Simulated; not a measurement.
# AuSbLi2, PBE: a self-consistent calculation at fixed positions

Program: an electronic-structure code (development build), plane waves with its own PAW datasets. The cell is a crystal's, with a point defect. It was generated, and needn't be a real material.

## Input

Lengths are in Å, energies in eV and positions fractional. Keys for the starting density, mixing and convergence are left out.

```yaml
crystal:
  lattice:
    - [-0.12128, 3.138388, 3.07272]
    - [3.132764, -0.181566, 3.133006]
    - [3.114446, 3.180357, -0.163248]
  atoms:
    - { symbol: Au, position: [0.787796, 0.792196, 0.716035] }
    - { symbol: Sb, position: [0.516247, 0.568724, 0.493049] }
    - { symbol: Li, position: [0.048092, 0.897595, 0.032213] }
    - { symbol: Li, position: [0.279351, 0.278693, 0.193834] }
kpoints:
  mp_grid: { grid: [5, 5, 5], shift: [0.0, 0.5, 0.0] }
magnetization:
  spin_polarized: false
scf:
  occupations: { method: fermi_dirac, width: 0.0172 }
  lower_state_search: "off"
hamiltonian:
  pseudopotentials: { kind: paw }
  xc: pbe
basis:
  ecutwfc: 420
```

## Result

- Free energy: -20044.6348 eV per cell, -5011.1587 eV per atom (its zero depends on the PAW datasets)
- Energy extrapolated to zero smearing: -20044.6345 eV per cell
- Valence electrons: 40
- k-points at the start of the run: 63
- Spin: not polarised

Electrons near each atom are the smooth valence density's integral over a sphere (radii in Å: Au 1.40, Sb 1.40, Li 1.40). The spheres may overlap, only waves up to 11 Å⁻¹ are summed, and the values aren't ionic charges.

| Atom | Electrons |
|---|---|
| Au 1 | 18.04 |
| Sb 2 | 13.34 |
| Li 3 | 3.02 |
| Li 4 | 2.81 |

Long-wave Fourier components of the smooth valence density, as the integral over the cell of the density times exp(-iG·r), in electrons:

| h k l | d, Å | Re | Im |
|---|---|---|---|
| 0 1 0 | 3.797 | -4.61 | 17.1 |
| 0 0 1 | 3.771 | -10.6 | 10.7 |
| 1 0 0 | 3.707 | -5.50 | 11.8 |
| 1 1 1 | 3.523 | -10.6 | -5.69 |
| 1 0 1 | 3.242 | -3.24 | -1.52 |
| 0 1 1 | 3.181 | -3.80 | -2.39 |
| 1 1 0 | 3.177 | -2.72 | 2.54 |
| 0 1 -1 | 2.354 | 16.6 | -6.89 |
| 1 -1 0 | 2.323 | 17.9 | 1.12 |
| 1 0 -1 | 2.288 | 17.4 | -5.73 |
| 1 1 2 | 2.221 | 17.1 | -2.98 |
| 1 2 1 | 2.210 | 13.6 | -8.66 |
| 2 1 1 | 2.193 | 15.4 | -8.22 |
| 1 -1 1 | 2.006 | -6.04 | 1.92 |

This state isn't known to be the ground state.
